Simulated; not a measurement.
# Y2B2Cl7, r2SCAN: a self-consistent calculation at fixed positions

Program: an electronic-structure code (development build), plane waves with its own PAW datasets. The cell is a known structure type with other elements put in, at an estimated volume. It was generated, and needn't be a real material.

## Input

Lengths are in Å, energies in eV and positions fractional. Keys for the starting density, mixing and convergence are left out.

```yaml
crystal:
  lattice:
    - [4.226242, 5.513989, 0.0]
    - [4.226242, -5.513989, 0.0]
    - [1.179756, 0.0, -5.684843]
  atoms:
    - { symbol: "Y", position: [0.30629, 0.69371, 0.0] }
    - { symbol: "Y", position: [0.69371, 0.30629, 0.0] }
    - { symbol: B, position: [0.21793, 0.21793, 0.58666] }
    - { symbol: B, position: [0.78207, 0.78207, 0.41334] }
    - { symbol: Cl, position: [0.0, 0.0, 0.5] }
    - { symbol: Cl, position: [0.3796, 0.3796, 0.2845] }
    - { symbol: Cl, position: [0.6204, 0.6204, 0.7155] }
    - { symbol: Cl, position: [0.38517, 0.08623, 0.7777] }
    - { symbol: Cl, position: [0.91377, 0.61483, 0.2223] }
    - { symbol: Cl, position: [0.61483, 0.91377, 0.2223] }
    - { symbol: Cl, position: [0.08623, 0.38517, 0.7777] }
kpoints:
  mp_grid: { grid: [3, 3, 3], shift: [0.5, 0.5, 0.5] }
magnetization:
  spin_polarized: false
scf:
  occupations: { method: cold, width: 0.017 }
  lower_state_search: "off"
hamiltonian:
  pseudopotentials: { kind: paw }
  xc: r2scan
basis:
  ecutwfc: 500
```

## Result

- Free energy: -15625.2870 eV per cell, -1420.4806 eV per atom (its zero depends on the PAW datasets)
- Energy extrapolated to zero smearing: -15625.2868 eV per cell
- Valence electrons: 77
- k-points at the start of the run: 10
- Spin: not polarised

Electrons near each atom are the smooth valence density's integral over a sphere (radii in Å: Y 1.40, B 1.15, Cl 1.28). The spheres may overlap, only waves up to 11 Å⁻¹ are summed, and the values aren't ionic charges.

| Atom | Electrons |
|---|---|
| Y 1 | 8.84 |
| Y 2 | 8.84 |
| B 3 | 2.82 |
| B 4 | 2.82 |
| Cl 5 | 6.38 |
| Cl 6 | 6.34 |
| Cl 7 | 6.34 |
| Cl 8 | 6.32 |
| Cl 9 | 6.32 |
| Cl 10 | 6.32 |
| Cl 11 | 6.32 |

Long-wave Fourier components of the smooth valence density, as its integral over the cell times exp(-iG·r), in electrons:

| h k l | d, Å | Re | Im |
|---|---|---|---|
| 0 1 0 | 6.619 | -6.68 | 0.00 |
| 1 0 0 | 6.619 | -6.68 | 0.00 |
| 0 0 1 | 5.685 | 8.72 | 0.00 |
| 1 -1 0 | 5.514 | 2.20 | 0.00 |
| 0 1 1 | 4.707 | -2.38 | 0.00 |
| 1 0 1 | 4.707 | -2.38 | 0.00 |
| 1 1 0 | 4.138 | -3.09 | 0.00 |
| 0 1 -1 | 4.003 | -14.9 | 0.00 |
| 1 0 -1 | 4.003 | -14.9 | 0.00 |
| 1 -1 1 | 3.958 | -21.0 | 0.00 |
| 1 -1 -1 | 3.958 | -21.0 | 0.00 |
| 1 1 1 | 3.725 | 20.3 | 0.00 |
| 1 -2 0 | 3.360 | 7.72 | 0.00 |
| 2 -1 0 | 3.360 | 7.72 | 0.00 |

This state isn't known to be the ground state.
